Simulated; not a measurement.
# Al2I2S, RPBE: a self-consistent calculation at fixed positions

Program: an electronic-structure code (development build), plane waves with its own PAW datasets. The cell is a known structure type with other elements put in, at an estimated volume. It was generated, and needn't be a real material.

## Input

Lengths are in Å, energies in eV and positions fractional. Keys for the starting density, mixing and convergence are left out.

```yaml
crystal:
  lattice:
    - [2.198072, 3.807167, 0.0]
    - [-2.198072, 3.807167, 0.0]
    - [0.0, 0.0, 7.607348]
  atoms:
    - { symbol: Al, position: [0.3333, 0.3334, 0.372] }
    - { symbol: Al, position: [0.6667, 0.6666, 0.628] }
    - { symbol: I, position: [0.6667, 0.6666, 0.268] }
    - { symbol: I, position: [0.3333, 0.3334, 0.732] }
    - { symbol: S, position: [0.0, 0.0, 0.0] }
kpoints:
  mp_grid: { grid: [5, 5, 3], shift: [0.0, 0.0, 0.5] }
magnetization:
  spin_polarized: false
scf:
  occupations: { method: fermi_dirac }
  lower_state_search: "off"
hamiltonian:
  pseudopotentials: { kind: paw }
  xc: rpbe
basis:
  ecutwfc: 420
```

## Result

- Free energy: -17026.2488 eV per cell, -3405.2498 eV per atom (its zero depends on the PAW datasets)
- Energy extrapolated to zero smearing: -17026.2054 eV per cell
- Valence electrons: 46
- k-points at the start of the run: 24
- Spin: not polarised

Electrons near each atom are the smooth valence density's integral over a sphere (radii in Å: Al 1.40, I 1.40, S 1.32). The spheres may overlap, only waves up to 11 Å⁻¹ are summed, and the values aren't ionic charges.

| Atom | Electrons |
|---|---|
| Al 1 | 2.10 |
| Al 2 | 2.10 |
| I 3 | 15.10 |
| I 4 | 15.10 |
| S 5 | 5.11 |

Long-wave Fourier components of the smooth valence density, as its integral over the cell times exp(-iG·r), in electrons:

| h k l | d, Å | Re | Im |
|---|---|---|---|
| 0 0 1 | 7.607 | -1.18 | 0.00 |
| 0 1 0 | 3.807 | -9.23 | 0.00 |
| 1 0 0 | 3.807 | -9.21 | 0.00 |
| 1 1 0 | 3.807 | -9.21 | 0.00 |
| 0 0 2 | 3.804 | -19.5 | 0.00 |
| 0 1 1 | 3.405 | 23.2 | 0.00 |
| 0 1 -1 | 3.405 | -13.1 | 0.00 |
| 1 0 1 | 3.405 | 23.2 | 0.00 |
| 1 0 -1 | 3.405 | -13.1 | 0.00 |
| 1 1 1 | 3.405 | -13.1 | 0.00 |
| 1 1 -1 | 3.405 | 23.2 | 0.00 |
| 0 1 2 | 2.691 | 7.74 | 0.00 |
| 0 1 -2 | 2.691 | 14.1 | 0.00 |
| 1 0 2 | 2.691 | 7.73 | 0.00 |

This state isn't known to be the ground state.
